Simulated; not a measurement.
# KSb3Sc, PBE: a self-consistent calculation at fixed positions

Program: an electronic-structure code (development build), plane waves with its own PAW datasets. The cell is a known structure type with other elements put in, at an estimated volume. It was generated, and needn't be a real material.

## Input

Lengths are in Å, energies in eV and positions fractional. Keys for the starting density, mixing and convergence are left out.

```yaml
crystal:
  lattice:
    - [4.926542, 0.0, 0.0]
    - [0.0, 4.926542, 0.0]
    - [0.0, 0.0, 4.926542]
  atoms:
    - { symbol: K, position: [0.5, 0.5, 0.5] }
    - { symbol: Sb, position: [0.5, 0.0, 0.0] }
    - { symbol: Sb, position: [0.0, 0.5, 0.0] }
    - { symbol: Sb, position: [0.0, 0.0, 0.5] }
    - { symbol: Sc, position: [0.0, 0.0, 0.0] }
kpoints:
  mp_grid: { grid: [4, 4, 4], shift: [0.5, 0.5, 0.5] }
magnetization:
  spin_polarized: false
scf:
  occupations: { method: cold, width: 0.0135 }
  lower_state_search: "off"
hamiltonian:
  pseudopotentials: { kind: paw }
  xc: pbe
basis:
  ecutwfc: 420
```

## Result

- Free energy: -23124.7294 eV per cell, -4624.9459 eV per atom (its zero depends on the PAW datasets)
- Energy extrapolated to zero smearing: -23124.7287 eV per cell
- Valence electrons: 65
- k-points at the start of the run: 4
- Spin: not polarised

Electrons near each atom are the smooth valence density's integral over a sphere (radii in Å: K 1.40, Sb 1.40, Sc 1.40). The spheres may overlap, only waves up to 11 Å⁻¹ are summed, and the values aren't ionic charges.

| Atom | Electrons |
|---|---|
| K 1 | 7.90 |
| Sb 2 | 13.30 |
| Sb 3 | 13.30 |
| Sb 4 | 13.30 |
| Sc 5 | 10.79 |

Long-wave Fourier components of the smooth valence density, as its integral over the cell times exp(-iG·r), in electrons:

| h k l | d, Å | Re | Im |
|---|---|---|---|
| 0 0 1 | 4.926 | 13.9 | 0.00 |
| 0 1 0 | 4.926 | 13.9 | 0.00 |
| 1 0 0 | 4.926 | 13.9 | 0.00 |
| 0 1 1 | 3.484 | 3.03 | 0.00 |
| 0 1 -1 | 3.484 | 3.03 | 0.00 |
| 1 0 1 | 3.484 | 3.03 | 0.00 |
| 1 0 -1 | 3.484 | 3.03 | 0.00 |
| 1 1 0 | 3.484 | 3.03 | 0.00 |
| 1 -1 0 | 3.484 | 3.03 | 0.00 |
| 1 1 1 | 2.844 | -24.0 | 0.00 |
| 1 1 -1 | 2.844 | -24.0 | 0.00 |
| 1 -1 1 | 2.844 | -24.0 | 0.00 |
| 1 -1 -1 | 2.844 | -24.0 | 0.00 |
| 0 0 2 | 2.463 | 31.5 | 0.00 |

This state isn't known to be the ground state.
